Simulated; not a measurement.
# Bi2K6, r2SCAN: a self-consistent calculation at fixed positions

Program: an electronic-structure code (development build), plane waves with its own PAW datasets. The cell is a crystal's, with a point defect. It was generated, and needn't be a real material.

## Input

Lengths are in Å, energies in eV and positions fractional. Keys for the starting density, mixing and convergence are left out.

```yaml
crystal:
  lattice:
    - [3.0232, 5.182175, 0.047519]
    - [-3.210499, 5.290313, 0.078352]
    - [-0.054563, 0.128605, 10.806718]
  atoms:
    - { symbol: Bi, position: [0.320775, 0.339157, 0.27024] }
    - { symbol: K, position: [0.670682, 0.700307, 0.754117] }
    - { symbol: K, position: [0.01691, 0.034497, 0.256118] }
    - { symbol: K, position: [0.062341, 0.940276, 0.756559] }
    - { symbol: K, position: [0.314758, 0.334846, 0.586191] }
    - { symbol: K, position: [0.659875, 0.62129, 0.080932] }
    - { symbol: K, position: [0.363477, 0.347867, 0.871138] }
    - { symbol: Bi, position: [0.670747, 0.717175, 0.414072] }
kpoints:
  mp_grid: { grid: [4, 4, 2], shift: [0.5, 0.5, 0.0] }
magnetization:
  spin_polarized: false
scf:
  occupations: { method: fermi_dirac }
  lower_state_search: "off"
hamiltonian:
  pseudopotentials: { kind: paw }
  xc: r2scan
basis:
  ecutwfc: 500
```

## Result

- Free energy: -34075.6264 eV per cell, -4259.4533 eV per atom (its zero depends on the PAW datasets)
- Energy extrapolated to zero smearing: -34075.5423 eV per cell
- Valence electrons: 84
- k-points at the start of the run: 16
- Spin: not polarised

Electrons near each atom are the smooth valence density's integral over a sphere (radii in Å: Bi 1.40, K 1.40). The spheres may overlap, only waves up to 11 Å⁻¹ are summed, and the values aren't ionic charges.

| Atom | Electrons |
|---|---|
| Bi 1 | 12.81 |
| K 2 | 7.88 |
| K 3 | 7.85 |
| K 4 | 7.86 |
| K 5 | 7.85 |
| K 6 | 7.83 |
| K 7 | 7.86 |
| Bi 8 | 12.75 |

Long-wave Fourier components of the smooth valence density, as the integral over the cell of the density times exp(-iG·r), in electrons:

| h k l | d, Å | Re | Im |
|---|---|---|---|
| 0 0 1 | 10.804 | -7.88 | -6.83 |
| 0 1 0 | 5.438 | -10.4 | 2.34 |
| 0 0 2 | 5.402 | -20.5 | 10.0 |
| 1 0 0 | 5.273 | -11.9 | -3.37 |
| 1 1 0 | 5.233 | -13.9 | 0.50 |
| 0 1 1 | 4.898 | -6.26 | -0.26 |
| 0 1 -1 | 4.818 | 3.71 | -5.57 |
| 1 1 1 | 4.754 | 7.16 | 2.73 |
| 1 0 1 | 4.746 | 1.77 | 0.66 |
| 1 0 -1 | 4.731 | 0.95 | -1.73 |
| 1 1 -1 | 4.666 | 11.3 | -4.49 |
| 0 1 2 | 3.872 | -11.9 | 6.96 |
| 1 1 2 | 3.804 | -10.7 | -10.1 |
| 0 1 -2 | 3.794 | -6.03 | 5.40 |

This state isn't known to be the ground state.
